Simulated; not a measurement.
# AgLa, a composed functional: a self-consistent calculation at fixed positions

Program: an electronic-structure code (development build), plane waves with its own PAW datasets. The cell is a known structure type with other elements put in, then strained and with its atoms displaced. It was generated, and needn't be a real material.

## Input

Lengths are in Å, energies in eV and positions fractional. Keys for the starting density, mixing and convergence are left out.

```yaml
crystal:
  lattice:
    - [3.741171, -0.071699, 0.000794]
    - [-0.071699, 3.730735, 0.016518]
    - [0.000794, 0.016518, 3.75936]
  atoms:
    - { symbol: Ag, position: [0.987269, 0.070699, 0.967679] }
    - { symbol: La, position: [0.480846, 0.574602, 0.430323] }
kpoints:
  mp_grid: { grid: [3, 3, 3], shift: [0, 0, 0] }
magnetization:
  spin_polarized: false
scf:
  occupations: { method: fermi_dirac }
hamiltonian:
  pseudopotentials: { kind: paw }
  xc:
    exchange: pbe
    correlation: pbe
    exx: { coeff: 0.154, omega: 0.251 }
basis:
  ecutwfc: 420
```

## Result

The hybrid ran on the mesh above. Its free energy and density were then corrected to a 5×5×5 mesh, by adding the change that a PBE run showed between the two meshes.

- Free energy: -13845.8234 eV per cell, -6922.9117 eV per atom (its zero depends on the PAW datasets)
- Valence electrons: 30
- k-points at the start of the run: 14
- Spin: not polarised

Electrons near each atom are the smooth valence density's integral over a sphere (radii in Å: Ag 1.40, La 1.40). The spheres may overlap, only waves up to 11 Å⁻¹ are summed, and the values aren't ionic charges.

| Atom | Electrons |
|---|---|
| Ag 1 | 18.15 |
| La 2 | 8.20 |

Long-wave Fourier components of the smooth valence density, as its integral over the cell times exp(-iG·r), in electrons:

| h k l | d, Å | Re | Im |
|---|---|---|---|
| 0 0 1 | 3.759 | 9.29 | 0.60 |
| 1 0 0 | 3.739 | 9.06 | 0.51 |
| 0 1 0 | 3.729 | 8.24 | -3.78 |
| 1 -1 0 | 2.692 | 12.7 | 7.58 |
| 0 1 1 | 2.659 | 14.2 | -2.83 |
| 1 0 1 | 2.652 | 13.6 | 4.84 |
| 1 0 -1 | 2.650 | 14.3 | -2.37 |
| 0 1 -1 | 2.636 | 10.9 | -9.26 |
| 1 1 0 | 2.591 | 13.2 | -4.99 |
| 1 -1 -1 | 2.195 | 6.84 | 2.64 |
| 1 -1 1 | 2.183 | 5.89 | 4.44 |
| 1 1 1 | 2.140 | 7.05 | -1.62 |
| 1 1 -1 | 2.127 | 6.26 | -3.51 |
| 0 0 2 | 1.880 | 7.65 | 3.78 |

This state isn't known to be the ground state.
